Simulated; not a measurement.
# TaN2Be2, PBE: a self-consistent calculation at fixed positions

Program: an electronic-structure code (development build), plane waves with its own PAW datasets. The cell is a known structure type with other elements put in, then strained and with its atoms displaced. It was generated, and needn't be a real material.

## Input

Lengths are in Å, energies in eV and positions fractional. Keys for the starting density, mixing and convergence are left out.

```yaml
crystal:
  lattice:
    - [1.48388, 2.430137, 0.044016]
    - [-1.441185, 2.405487, -0.02222]
    - [0.114035, 0.021666, 5.064786]
  atoms:
    - { symbol: Ta, position: [0.006607, 0.989968, 0.994093] }
    - { symbol: "N", position: [0.340277, 0.340325, 0.27888] }
    - { symbol: "N", position: [0.660879, 0.669203, 0.722852] }
    - { symbol: Be, position: [0.3447, 0.326222, 0.61904] }
    - { symbol: Be, position: [0.664747, 0.664491, 0.372222] }
kpoints:
  mp_grid: { grid: [7, 7, 4], shift: [0.5, 0.5, 0.5] }
magnetization:
  spin_polarized: false
scf:
  occupations: { method: fermi_dirac }
  lower_state_search: "off"
hamiltonian:
  pseudopotentials: { kind: paw }
  xc: pbe
basis:
  ecutwfc: 420
```

## Result

- Free energy: -10888.1203 eV per cell, -2177.6241 eV per atom (its zero depends on the PAW datasets)
- Energy extrapolated to zero smearing: -10888.1080 eV per cell
- Valence electrons: 27
- k-points at the start of the run: 98
- Spin: not polarised

Electrons near each atom are the smooth valence density's integral over a sphere (radii in Å: Ta 1.40, N 1.02, Be 1.31). The spheres may overlap, only waves up to 11 Å⁻¹ are summed, and the values aren't ionic charges.

| Atom | Electrons |
|---|---|
| Ta 1 | 12.21 |
| N 2 | 5.34 |
| N 3 | 5.35 |
| Be 4 | 4.22 |
| Be 5 | 4.22 |

Long-wave Fourier components of the smooth valence density, as its integral over the cell times exp(-iG·r), in electrons:

| h k l | d, Å | Re | Im |
|---|---|---|---|
| 0 0 1 | 5.061 | 6.67 | 0.33 |
| 0 0 2 | 2.530 | -0.14 | 0.48 |
| 1 0 0 | 2.520 | 1.69 | -0.20 |
| 0 1 0 | 2.482 | 1.77 | 0.41 |
| 1 1 0 | 2.417 | 2.06 | 0.20 |
| 1 0 1 | 2.296 | 1.25 | 0.02 |
| 0 1 -1 | 2.259 | 9.12 | -0.01 |
| 1 0 -1 | 2.218 | 8.83 | -0.32 |
| 0 1 1 | 2.199 | 0.88 | 0.59 |
| 1 1 1 | 2.188 | 8.71 | 0.05 |
| 1 1 -1 | 2.175 | 0.61 | 0.04 |
| 1 0 2 | 1.825 | 5.72 | 0.05 |
| 0 1 -2 | 1.803 | 3.28 | -0.04 |
| 1 1 2 | 1.755 | 2.76 | 0.22 |

This state isn't known to be the ground state.
